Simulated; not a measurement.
# N6Mg6PB, r2SCAN: a self-consistent calculation at fixed positions

Program: an electronic-structure code (development build), plane waves with its own PAW datasets. The cell is a crystal's, with a point defect. It was generated, and needn't be a real material.

## Input

Lengths are in Å, energies in eV and positions fractional. Keys for the starting density, mixing and convergence are left out.

```yaml
crystal:
  lattice:
    - [1.93028, 3.185728, 0.002437]
    - [-1.831727, 3.128834, -0.00936]
    - [0.053366, -0.018082, 16.218955]
  atoms:
    - { symbol: "N", position: [0.342334, 0.312296, 0.248743] }
    - { symbol: "N", position: [0.659269, 0.66307, 0.749137] }
    - { symbol: "N", position: [0.992288, 0.009077, 0.088158] }
    - { symbol: "N", position: [0.014525, 0.976577, 0.583228] }
    - { symbol: "N", position: [0.98884, 0.001759, 0.416477] }
    - { symbol: "N", position: [0.979823, 0.015446, 0.920134] }
    - { symbol: Mg, position: [0.320708, 0.341725, 0.119146] }
    - { symbol: Mg, position: [0.65804, 0.686426, 0.620347] }
    - { symbol: Mg, position: [0.342379, 0.320331, 0.375831] }
    - { symbol: Mg, position: [0.663566, 0.666498, 0.877678] }
    - { symbol: Mg, position: [0.977331, 0.025518, 0.247034] }
    - { symbol: Mg, position: [0.004375, 0.004161, 0.74791] }
    - { symbol: P, position: [0.007344, 0.004277, 0.003587] }
    - { symbol: B, position: [0.989435, 0.00575, 0.502826] }
kpoints:
  mp_grid: { grid: [6, 6, 2], shift: [0.5, 0.5, 0.5] }
magnetization:
  spin_polarized: false
scf:
  occupations: { method: fermi_dirac, width: 0.0149 }
  lower_state_search: "off"
hamiltonian:
  pseudopotentials: { kind: paw }
  xc: r2scan
basis:
  ecutwfc: 500
```

## Result

- Free energy: -14790.0047 eV per cell, -1056.4289 eV per atom (its zero depends on the PAW datasets)
- Energy extrapolated to zero smearing: -14790.0038 eV per cell
- Valence electrons: 98
- k-points at the start of the run: 36
- Spin: not polarised

Electrons near each atom are the smooth valence density's integral over a sphere (radii in Å: N 1.02, Mg 1.40, P 1.39, B 1.15). The spheres may overlap, only waves up to 11 Å⁻¹ are summed, and the values aren't ionic charges.

| Atom | Electrons |
|---|---|
| N 1 | 4.89 |
| N 2 | 4.88 |
| N 3 | 5.45 |
| N 4 | 5.20 |
| N 5 | 5.07 |
| N 6 | 5.45 |
| Mg 7 | 9.28 |
| Mg 8 | 9.22 |
| Mg 9 | 9.21 |
| Mg 10 | 9.18 |
| Mg 11 | 9.28 |
| Mg 12 | 9.25 |
| P 13 | 8.18 |
| B 14 | 4.28 |

Long-wave Fourier components of the smooth valence density, as its integral over the cell times exp(-iG·r), in electrons:

| h k l | d, Å | Re | Im |
|---|---|---|---|
| 0 0 1 | 16.219 | 2.06 | -0.34 |
| 0 0 2 | 8.109 | -10.4 | -1.19 |
| 0 0 3 | 5.406 | 1.54 | -0.06 |
| 0 0 4 | 4.055 | -10.7 | -0.04 |
| 1 0 0 | 3.275 | 13.8 | 1.03 |
| 0 0 5 | 3.244 | 0.70 | 0.87 |
| 1 0 1 | 3.213 | -21.2 | -0.57 |
| 1 0 -1 | 3.208 | 23.5 | 0.40 |
| 0 1 0 | 3.188 | 15.5 | -1.46 |
| 1 1 0 | 3.156 | 13.4 | -0.38 |
| 0 1 -1 | 3.132 | 24.8 | -0.92 |
| 0 1 1 | 3.124 | -26.2 | -1.36 |
| 1 1 -1 | 3.099 | -22.7 | -0.85 |
| 1 1 1 | 3.097 | 24.3 | -0.18 |

This state isn't known to be the ground state.
